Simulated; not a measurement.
# KSi2Se6, PBE: a self-consistent calculation at fixed positions

Program: an electronic-structure code (development build), plane waves with its own PAW datasets. The cell is a known structure type with other elements put in, then strained and with its atoms displaced. It was generated, and needn't be a real material.

## Input

Lengths are in Å, energies in eV and positions fractional. Keys for the starting density, mixing and convergence are left out.

```yaml
crystal:
  lattice:
    - [0.011073, 5.351684, 0.047448]
    - [4.136227, 0.008093, -0.005696]
    - [2.088856, 2.587319, -10.551628]
  atoms:
    - { symbol: K, position: [0.020533, 0.966814, 0.993914] }
    - { symbol: Si, position: [0.309073, 0.799866, 0.353642] }
    - { symbol: Si, position: [0.653461, 0.204337, 0.630559] }
    - { symbol: Se, position: [0.263985, 0.246064, 0.529671] }
    - { symbol: Se, position: [0.780471, 0.797862, 0.437846] }
    - { symbol: Se, position: [0.661878, 0.389709, 0.196651] }
    - { symbol: Se, position: [0.154949, 0.40653, 0.209495] }
    - { symbol: Se, position: [0.357687, 0.57288, 0.798249] }
    - { symbol: Se, position: [0.865626, 0.617166, 0.769339] }
kpoints:
  mp_grid: { grid: [4, 5, 2], shift: [0.5, 0.0, 0.5] }
magnetization:
  spin_polarized: false
scf:
  occupations: { method: fermi_dirac }
  lower_state_search: "off"
hamiltonian:
  pseudopotentials: { kind: paw }
  xc: pbe
basis:
  ecutwfc: 420
```

## Result

- Free energy: -35623.2165 eV per cell, -3958.1352 eV per atom (its zero depends on the PAW datasets)
- Energy extrapolated to zero smearing: -35623.0828 eV per cell
- Valence electrons: 113
- k-points at the start of the run: 20
- Spin: not polarised

Electrons near each atom are the smooth valence density's integral over a sphere (radii in Å: K 1.40, Si 1.40, Se 1.40). The spheres may overlap, only waves up to 11 Å⁻¹ are summed, and the values aren't ionic charges.

| Atom | Electrons |
|---|---|
| K 1 | 7.87 |
| Si 2 | 2.77 |
| Si 3 | 2.75 |
| Se 4 | 14.84 |
| Se 5 | 14.75 |
| Se 6 | 14.82 |
| Se 7 | 14.85 |
| Se 8 | 14.85 |
| Se 9 | 14.79 |

Long-wave Fourier components of the smooth valence density, as its integral over the cell times exp(-iG·r), in electrons:

| h k l | d, Å | Re | Im |
|---|---|---|---|
| 0 0 1 | 10.571 | -10.2 | -2.37 |
| 0 0 2 | 5.286 | -18.8 | 1.04 |
| 1 0 0 | 5.209 | 7.16 | -1.47 |
| 1 0 1 | 5.166 | 9.92 | -1.93 |
| 1 0 -1 | 4.298 | -0.11 | 0.14 |
| 1 0 2 | 4.226 | -0.50 | -2.65 |
| 0 1 1 | 4.061 | -27.5 | -0.98 |
| 0 1 0 | 4.057 | -29.8 | -0.29 |
| 0 1 2 | 3.572 | 13.4 | 2.68 |
| 0 1 -1 | 3.563 | 9.58 | 2.73 |
| 0 0 3 | 3.524 | -38.4 | -7.09 |
| 1 0 -2 | 3.346 | 9.21 | -4.36 |
| 1 0 3 | 3.290 | 27.7 | 3.17 |
| 1 1 1 | 3.279 | 25.5 | -3.91 |

This state isn't known to be the ground state.
